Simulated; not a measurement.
# Co4U2, PBE +U: a self-consistent calculation at fixed positions

Program: an electronic-structure code (development build), plane waves with its own PAW datasets. The cell matches entry 1525004 of the Crystallography Open Database, at 1.028 times its volume per atom.

## Input

Lengths are in Å, energies in eV and positions fractional. Keys for the starting density, mixing and convergence are left out.

```yaml
crystal:
  lattice:
    - [0.0, 3.52109732, 3.52109732]
    - [3.52109732, 0.0, 3.52109732]
    - [3.52109732, 3.52109732, 0.0]
  atoms:
    - { symbol: Co, position: [0.625, 0.625, 0.625], spin: 3.0 }
    - { symbol: Co, position: [0.125, 0.625, 0.625], spin: 3.0 }
    - { symbol: Co, position: [0.625, 0.625, 0.125], spin: 3.0 }
    - { symbol: Co, position: [0.625, 0.125, 0.625], spin: 3.0 }
    - { symbol: U, position: [0.0, 0.0, 0.0], spin: 2.0 }
    - { symbol: U, position: [0.25, 0.25, 0.25], spin: 2.0 }
kpoints:
  mp_grid: { grid: [5, 5, 5], shift: [0.0, 0.0, 0.0] }
magnetization:
  spin_polarized: true
scf:
  occupations: { method: fermi_dirac }
hamiltonian:
  pseudopotentials: { kind: paw }
  xc: pbe
  hubbard:
    projectors: all-electron-ortho-atomic
    sites:
      - { species: Co, l: d, u_eff: 1.8 }
      - { species: U, l: f, u_eff: 6.85 }
basis:
  ecutwfc: 420
```

## Result

- Free energy: -48673.7268 eV per cell, -8112.2878 eV per atom (its zero depends on the PAW datasets)
- Energy extrapolated to zero smearing: -48673.6423 eV per cell
- Valence electrons: 96
- k-points at the start of the run: 63 (the crystal's symmetry wasn't imposed)
- Spin: collinear
- Total spin moment of the cell: about 1.3 μB

Electrons near each atom are the smooth valence density's integral over a sphere (radii in Å: Co 1.39, U 1.40). The spheres may overlap, only waves up to 11 Å⁻¹ are summed, and the values aren't ionic charges. The spin moments are the program's own, from other spheres that don't overlap.

| Atom | Electrons | Spin moment, μB |
|---|---|---|
| Co 1 | 17.11 | -1.01 |
| Co 2 | 17.11 | -0.97 |
| Co 3 | 17.11 | -1.01 |
| Co 4 | 17.11 | -0.97 |
| U 5 | 10.99 | 2.16 |
| U 6 | 10.99 | 2.16 |

Long-wave Fourier components of the smooth valence density, as the integral over the cell of the density times exp(-iG·r), in electrons:

| h k l | d, Å | Re | Im |
|---|---|---|---|
| 0 0 1 | 4.066 | -12.2 | 12.2 |
| 0 1 0 | 4.066 | -12.2 | 12.2 |
| 1 0 0 | 4.066 | -12.2 | 12.2 |
| 1 1 1 | 4.066 | -12.2 | -12.2 |
| 1 2 1 | 2.490 | 7.36 | 0.00 |
| 2 1 1 | 2.490 | 7.36 | 0.00 |
| 0 1 -1 | 2.490 | 7.36 | 0.00 |
| 1 0 -1 | 2.490 | 7.36 | 0.00 |
| 1 1 2 | 2.490 | 7.36 | 0.00 |
| 1 -1 0 | 2.490 | 7.31 | 0.00 |
| 1 2 2 | 2.123 | 16.6 | -16.6 |
| 2 1 2 | 2.123 | 16.6 | -16.6 |
| 0 1 2 | 2.123 | 16.6 | 16.6 |
| 0 2 1 | 2.123 | 16.6 | 16.6 |

A later search on this cell and these settings reached a lower state, so the state above isn't the ground state. An open f shell has many self-consistent states, and a run often ends in a higher one.
